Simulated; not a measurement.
# SrBi3, PBE: a self-consistent calculation at fixed positions

Program: an electronic-structure code (development build), plane waves with its own PAW datasets. The cell is a known structure type with other elements put in, then strained and with its atoms displaced. It was generated, and needn't be a real material.

## Input

Lengths are in Å, energies in eV and positions fractional. Keys for the starting density, mixing and convergence are left out.

```yaml
crystal:
  lattice:
    - [4.824838, -0.065273, 0.025073]
    - [-0.065273, 4.840867, 0.060571]
    - [0.025371, 0.061291, 4.928561]
  atoms:
    - { symbol: Sr, position: [0.993601, 0.012376, 0.000351] }
    - { symbol: Bi, position: [0.504127, 0.493249, 0.989992] }
    - { symbol: Bi, position: [0.003027, 0.518792, 0.50327] }
    - { symbol: Bi, position: [0.504222, 0.996403, 0.499612] }
kpoints:
  mp_grid: { grid: [4, 4, 4], shift: [0.0, 0.5, 0.5] }
magnetization:
  spin_polarized: false
scf:
  occupations: { method: fermi_dirac }
  lower_state_search: "off"
hamiltonian:
  pseudopotentials: { kind: paw }
  xc: pbe
basis:
  ecutwfc: 420
```

## Result

- Free energy: -40735.2608 eV per cell, -10183.8152 eV per atom (its zero depends on the PAW datasets)
- Energy extrapolated to zero smearing: -40735.2207 eV per cell
- Valence electrons: 55
- k-points at the start of the run: 32
- Spin: not polarised

Electrons near each atom are the smooth valence density's integral over a sphere (radii in Å: Sr 1.40, Bi 1.40). The spheres may overlap, only waves up to 11 Å⁻¹ are summed, and the values aren't ionic charges.

| Atom | Electrons |
|---|---|
| Sr 1 | 8.13 |
| Bi 2 | 12.87 |
| Bi 3 | 12.86 |
| Bi 4 | 12.87 |

Long-wave Fourier components of the smooth valence density, as its integral over the cell times exp(-iG·r), in electrons:

| h k l | d, Å | Re | Im |
|---|---|---|---|
| 0 0 1 | 4.927 | -4.39 | 0.91 |
| 0 1 0 | 4.838 | -4.30 | 0.56 |
| 1 0 0 | 4.823 | -4.36 | 0.67 |
| 0 1 1 | 3.497 | -3.83 | -2.89 |
| 1 0 1 | 3.466 | -3.74 | 0.01 |
| 1 -1 0 | 3.463 | -3.74 | -0.43 |
| 1 0 -1 | 3.428 | -3.70 | 0.75 |
| 0 1 -1 | 3.410 | -3.79 | -1.27 |
| 1 1 0 | 3.370 | -3.62 | 1.20 |
| 1 -1 -1 | 2.847 | 26.4 | 0.05 |
| 1 -1 1 | 2.820 | 26.2 | 0.69 |
| 1 1 1 | 2.815 | 26.1 | -0.75 |
| 1 1 -1 | 2.750 | 25.4 | -1.35 |
| 0 0 2 | 2.464 | 21.9 | 0.54 |

This state isn't known to be the ground state.
